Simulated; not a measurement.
# Ga16Hf7Sc, r2SCAN: a self-consistent calculation at fixed positions

Program: an electronic-structure code (development build), plane waves with its own PAW datasets. The cell is a crystal's, with a point defect. It was generated, and needn't be a real material.

## Input

Lengths are in Å, energies in eV and positions fractional. Keys for the starting density, mixing and convergence are left out.

```yaml
crystal:
  lattice:
    - [0.126031, 8.411753, -0.007415]
    - [4.117959, 0.063015, 0.058969]
    - [1.905054, 2.146105, -12.410124]
  atoms:
    - { symbol: Ga, position: [0.126959, 0.194536, 0.50756] }
    - { symbol: Ga, position: [0.611811, 0.265678, 0.49348] }
    - { symbol: Ga, position: [0.997456, 0.452515, 0.992989] }
    - { symbol: Ga, position: [0.5163, 0.47075, 0.98985] }
    - { symbol: Ga, position: [0.242353, 0.990233, 0.997664] }
    - { symbol: Ga, position: [0.758908, 0.000645, 0.006109] }
    - { symbol: Ga, position: [0.349248, 0.796488, 0.498261] }
    - { symbol: Ga, position: [0.866713, 0.728085, 0.50126] }
    - { symbol: Ga, position: [0.191062, 0.44707, 0.164339] }
    - { symbol: Ga, position: [0.698115, 0.413761, 0.170114] }
    - { symbol: Ga, position: [0.100179, 0.677055, 0.668176] }
    - { symbol: Ga, position: [0.582043, 0.653748, 0.675709] }
    - { symbol: Ga, position: [0.146933, 0.856262, 0.323444] }
    - { symbol: Ga, position: [0.687244, 0.780872, 0.330868] }
    - { symbol: Ga, position: [0.3002, 0.595581, 0.823651] }
    - { symbol: Ga, position: [0.797191, 0.495768, 0.837074] }
    - { symbol: Hf, position: [0.036419, 0.093368, 0.855286] }
    - { symbol: Hf, position: [0.53653, 0.07063, 0.861498] }
    - { symbol: Sc, position: [0.403882, 0.330381, 0.357679] }
    - { symbol: Hf, position: [0.916245, 0.331386, 0.353594] }
    - { symbol: Hf, position: [0.363459, 0.209101, 0.653107] }
    - { symbol: Hf, position: [0.827875, 0.213435, 0.641498] }
    - { symbol: Hf, position: [0.451773, 0.919031, 0.132573] }
    - { symbol: Hf, position: [0.945136, 0.91668, 0.152494] }
kpoints:
  mp_grid: { grid: [2, 5, 2], shift: [0.0, 0.0, 0.5] }
magnetization:
  spin_polarized: false
scf:
  occupations: { method: fermi_dirac }
  lower_state_search: "off"
hamiltonian:
  pseudopotentials: { kind: paw }
  xc: r2scan
basis:
  ecutwfc: 500
```

## Result

- Free energy: -172924.6702 eV per cell, -7205.1946 eV per atom (its zero depends on the PAW datasets)
- Energy extrapolated to zero smearing: -172924.5454 eV per cell
- Valence electrons: 401
- k-points at the start of the run: 10
- Spin: not polarised

Electrons near each atom are the smooth valence density's integral over a sphere (radii in Å: Ga 1.40, Hf 1.40, Sc 1.40). The spheres may overlap, only waves up to 11 Å⁻¹ are summed, and the values aren't ionic charges.

| Atom | Electrons |
|---|---|
| Ga 1 | 12.22 |
| Ga 2 | 12.23 |
| Ga 3 | 12.34 |
| Ga 4 | 12.41 |
| Ga 5 | 12.25 |
| Ga 6 | 12.33 |
| Ga 7 | 12.26 |
| Ga 8 | 12.31 |
| Ga 9 | 12.08 |
| Ga 10 | 12.08 |
| Ga 11 | 12.07 |
| Ga 12 | 12.18 |
| Ga 13 | 12.07 |
| Ga 14 | 12.14 |
| Ga 15 | 12.15 |
| Ga 16 | 12.21 |
| Hf 17 | 24.13 |
| Hf 18 | 24.07 |
| Sc 19 | 9.60 |
| Hf 20 | 24.04 |
| Hf 21 | 23.99 |
| Hf 22 | 23.97 |
| Hf 23 | 23.95 |
| Hf 24 | 24.00 |

Long-wave Fourier components of the smooth valence density, as its integral over the cell times exp(-iG·r), in electrons:

| h k l | d, Å | Re | Im |
|---|---|---|---|
| 0 0 1 | 12.434 | 12.1 | 13.1 |
| 1 0 0 | 8.288 | 11.8 | 11.0 |
| 1 0 1 | 7.507 | 0.80 | -22.2 |
| 1 0 -1 | 6.414 | -16.9 | 15.0 |
| 0 0 2 | 6.217 | 2.25 | -11.2 |
| 1 0 2 | 5.434 | -12.4 | 14.3 |
| 1 0 -2 | 4.613 | 0.19 | -15.9 |
| 2 0 1 | 4.147 | 35.1 | -20.5 |
| 0 0 3 | 4.145 | -8.76 | 6.56 |
| 2 0 0 | 4.144 | 30.4 | 29.4 |
| 0 1 0 | 4.079 | 31.9 | -35.5 |
| 0 1 1 | 4.041 | 57.7 | 15.6 |
| 1 0 3 | 3.986 | 0.80 | 13.9 |
| 2 0 2 | 3.753 | 29.4 | 17.1 |

This state isn't known to be the ground state.
